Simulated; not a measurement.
# KF6RhRb2, PBE: a self-consistent calculation at fixed positions

Program: an electronic-structure code (development build), plane waves with its own PAW datasets. The cell matches entry 1539954 of the Crystallography Open Database, at 1.048 times its volume per atom.

## Input

Lengths are in Å, energies in eV and positions fractional. Keys for the starting density, mixing and convergence are left out.

```yaml
crystal:
  lattice:
    - [0.0, 4.508282, 4.508282]
    - [4.508282, 0.0, 4.508282]
    - [4.508282, 4.508282, 0.0]
  atoms:
    - { symbol: K, position: [0.5, 0.5, 0.5] }
    - { symbol: F, position: [0.776, 0.224, 0.224] }
    - { symbol: F, position: [0.224, 0.776, 0.224] }
    - { symbol: F, position: [0.224, 0.776, 0.776] }
    - { symbol: F, position: [0.776, 0.224, 0.776] }
    - { symbol: F, position: [0.224, 0.224, 0.776] }
    - { symbol: F, position: [0.776, 0.776, 0.224] }
    - { symbol: Rh, position: [0.0, 0.0, 0.0] }
    - { symbol: Rb, position: [0.25, 0.25, 0.25] }
    - { symbol: Rb, position: [0.75, 0.75, 0.75] }
kpoints:
  mp_grid: { grid: [4, 4, 4], shift: [0.0, 0.0, 0.0] }
magnetization:
  spin_polarized: false
scf:
  occupations: { method: cold, width: 0.1683 }
  lower_state_search: "off"
hamiltonian:
  pseudopotentials: { kind: paw }
  xc: pbe
basis:
  ecutwfc: 420
```

## Result

- Free energy: -19332.6200 eV per cell, -1933.2620 eV per atom (its zero depends on the PAW datasets)
- Energy extrapolated to zero smearing: -19332.6200 eV per cell
- Valence electrons: 86
- k-points at the start of the run: 8
- Spin: not polarised

Electrons near each atom are the smooth valence density's integral over a sphere (radii in Å: K 1.40, F 0.96, Rh 1.40, Rb 1.40). The spheres may overlap, only waves up to 11 Å⁻¹ are summed, and the values aren't ionic charges.

| Atom | Electrons |
|---|---|
| K 1 | 7.95 |
| F 2 | 6.69 |
| F 3 | 6.69 |
| F 4 | 6.69 |
| F 5 | 6.69 |
| F 6 | 6.69 |
| F 7 | 6.69 |
| Rh 8 | 16.43 |
| Rb 9 | 7.44 |
| Rb 10 | 7.44 |

Long-wave Fourier components of the smooth valence density, as its integral over the cell times exp(-iG·r), in electrons:

| h k l | d, Å | Re | Im |
|---|---|---|---|
| 0 0 1 | 5.206 | 13.4 | 0.00 |
| 0 1 0 | 5.206 | 13.4 | 0.00 |
| 1 0 0 | 5.206 | 13.4 | 0.00 |
| 1 1 1 | 5.206 | 13.4 | 0.00 |
| 0 1 1 | 4.508 | 21.3 | 0.00 |
| 1 0 1 | 4.508 | 21.3 | 0.00 |
| 1 1 0 | 4.508 | 21.3 | 0.00 |
| 0 1 -1 | 3.188 | 15.2 | 0.00 |
| 1 0 -1 | 3.188 | 15.2 | 0.00 |
| 1 1 2 | 3.188 | 15.2 | 0.00 |
| 1 2 1 | 3.188 | 15.2 | 0.00 |
| 1 -1 0 | 3.188 | 15.2 | 0.00 |
| 2 1 1 | 3.188 | 15.2 | 0.00 |
| 0 1 2 | 2.719 | 3.53 | 0.00 |

This state isn't known to be the ground state.
